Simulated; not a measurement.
# NaZrSe2, PBE: a self-consistent calculation at fixed positions

Program: an electronic-structure code (development build), plane waves with its own PAW datasets. The cell is a known structure type with other elements put in, then strained and with its atoms displaced. It was generated, and needn't be a real material.

## Input

Lengths are in Å, energies in eV and positions fractional. Keys for the starting density, mixing and convergence are left out.

```yaml
crystal:
  lattice:
    - [1.91503, 3.220158, 0.0761]
    - [-1.762684, 3.132201, 0.031477]
    - [0.02987, -2.005197, 6.608395]
  atoms:
    - { symbol: Na, position: [0.500325, 0.508897, 0.492375] }
    - { symbol: Zr, position: [0.995751, 0.995246, 0.001886] }
    - { symbol: Se, position: [0.271732, 0.271014, 0.791371] }
    - { symbol: Se, position: [0.774539, 0.718171, 0.208268] }
kpoints:
  mp_grid: { grid: [6, 6, 3], shift: [0.0, 0.5, 0.0] }
magnetization:
  spin_polarized: false
scf:
  occupations: { method: fermi_dirac }
  lower_state_search: "off"
hamiltonian:
  pseudopotentials: { kind: paw }
  xc: pbe
basis:
  ecutwfc: 420
```

## Result

- Free energy: -16612.1442 eV per cell, -4153.0360 eV per atom (its zero depends on the PAW datasets)
- Energy extrapolated to zero smearing: -16612.1128 eV per cell
- Valence electrons: 53
- k-points at the start of the run: 54
- Spin: not polarised

Electrons near each atom are the smooth valence density's integral over a sphere (radii in Å: Na 1.40, Zr 1.40, Se 1.40). The spheres may overlap, only waves up to 11 Å⁻¹ are summed, and the values aren't ionic charges.

| Atom | Electrons |
|---|---|
| Na 1 | 8.35 |
| Zr 2 | 10.51 |
| Se 3 | 15.43 |
| Se 4 | 15.49 |

Long-wave Fourier components of the smooth valence density, as its integral over the cell times exp(-iG·r), in electrons:

| h k l | d, Å | Re | Im |
|---|---|---|---|
| 0 0 1 | 6.640 | 9.47 | -0.50 |
| 0 0 2 | 3.320 | -6.73 | 0.46 |
| 1 0 0 | 3.223 | -0.17 | 0.17 |
| 1 1 -1 | 3.117 | -2.81 | 1.42 |
| 0 1 0 | 3.077 | -4.26 | 0.44 |
| 1 0 -1 | 3.053 | -8.36 | 3.04 |
| 1 1 0 | 3.052 | -8.99 | 2.41 |
| 0 1 -1 | 2.977 | -9.19 | -1.16 |
| 1 0 1 | 2.767 | 31.7 | -2.50 |
| 0 1 1 | 2.638 | 29.4 | 0.68 |
| 1 1 -2 | 2.636 | 29.7 | -2.66 |
| 1 1 1 | 2.522 | -9.19 | 1.16 |
| 1 0 -2 | 2.472 | -11.0 | 2.25 |
| 0 1 -2 | 2.458 | -8.01 | 0.96 |

This state isn't known to be the ground state.
